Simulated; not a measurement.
# Te2Th2, PBE: a self-consistent calculation at fixed positions

Program: an electronic-structure code (development build), plane waves with its own PAW datasets. The cell is a known structure type with other elements put in, at an estimated volume. It was generated, and needn't be a real material.

## Input

Lengths are in Å, energies in eV and positions fractional. Keys for the starting density, mixing and convergence are left out.

```yaml
crystal:
  lattice:
    - [4.884869, 0.0, 0.0]
    - [2.442435, -6.058592, 0.0]
    - [0.0, 0.0, -4.437217]
  atoms:
    - { symbol: Te, position: [0.0745, 0.851, 0.75] }
    - { symbol: Te, position: [0.9255, 0.149, 0.25] }
    - { symbol: Th, position: [0.359, 0.282, 0.75] }
    - { symbol: Th, position: [0.641, 0.718, 0.25] }
kpoints:
  mp_grid: { grid: [4, 3, 4], shift: [0.5, 0.5, 0.5] }
magnetization:
  spin_polarized: false
scf:
  occupations: { method: gaussian, width: 0.2294 }
  lower_state_search: "off"
hamiltonian:
  pseudopotentials: { kind: paw }
  xc: pbe
basis:
  ecutwfc: 420
```

## Result

- Free energy: -40428.7106 eV per cell, -10107.1776 eV per atom (its zero depends on the PAW datasets)
- Energy extrapolated to zero smearing: -40428.6487 eV per cell
- Valence electrons: 56
- k-points at the start of the run: 12
- Spin: not polarised

Electrons near each atom are the smooth valence density's integral over a sphere (radii in Å: Te 1.40, Th 1.40). The spheres may overlap, only waves up to 11 Å⁻¹ are summed, and the values aren't ionic charges.

| Atom | Electrons |
|---|---|
| Te 1 | 14.21 |
| Te 2 | 14.21 |
| Th 3 | 8.45 |
| Th 4 | 8.45 |

Long-wave Fourier components of the smooth valence density, as its integral over the cell times exp(-iG·r), in electrons:

| h k l | d, Å | Re | Im |
|---|---|---|---|
| 0 1 0 | 6.059 | 12.7 | 0.00 |
| 1 0 0 | 4.531 | 13.2 | 0.00 |
| 1 1 0 | 4.531 | 13.2 | 0.00 |
| 0 1 1 | 3.580 | -7.32 | 0.00 |
| 0 1 -1 | 3.580 | 7.32 | 0.00 |
| 1 0 1 | 3.170 | 15.2 | 0.00 |
| 1 0 -1 | 3.170 | -15.2 | 0.00 |
| 1 1 1 | 3.170 | -15.2 | 0.00 |
| 1 1 -1 | 3.170 | 15.2 | 0.00 |
| 1 2 0 | 3.113 | 10.2 | 0.00 |
| 1 -1 0 | 3.113 | 10.2 | 0.00 |
| 0 2 0 | 3.029 | -12.6 | 0.00 |
| 1 2 1 | 2.548 | -18.2 | 0.00 |
| 1 2 -1 | 2.548 | 18.2 | 0.00 |

This state isn't known to be the ground state.
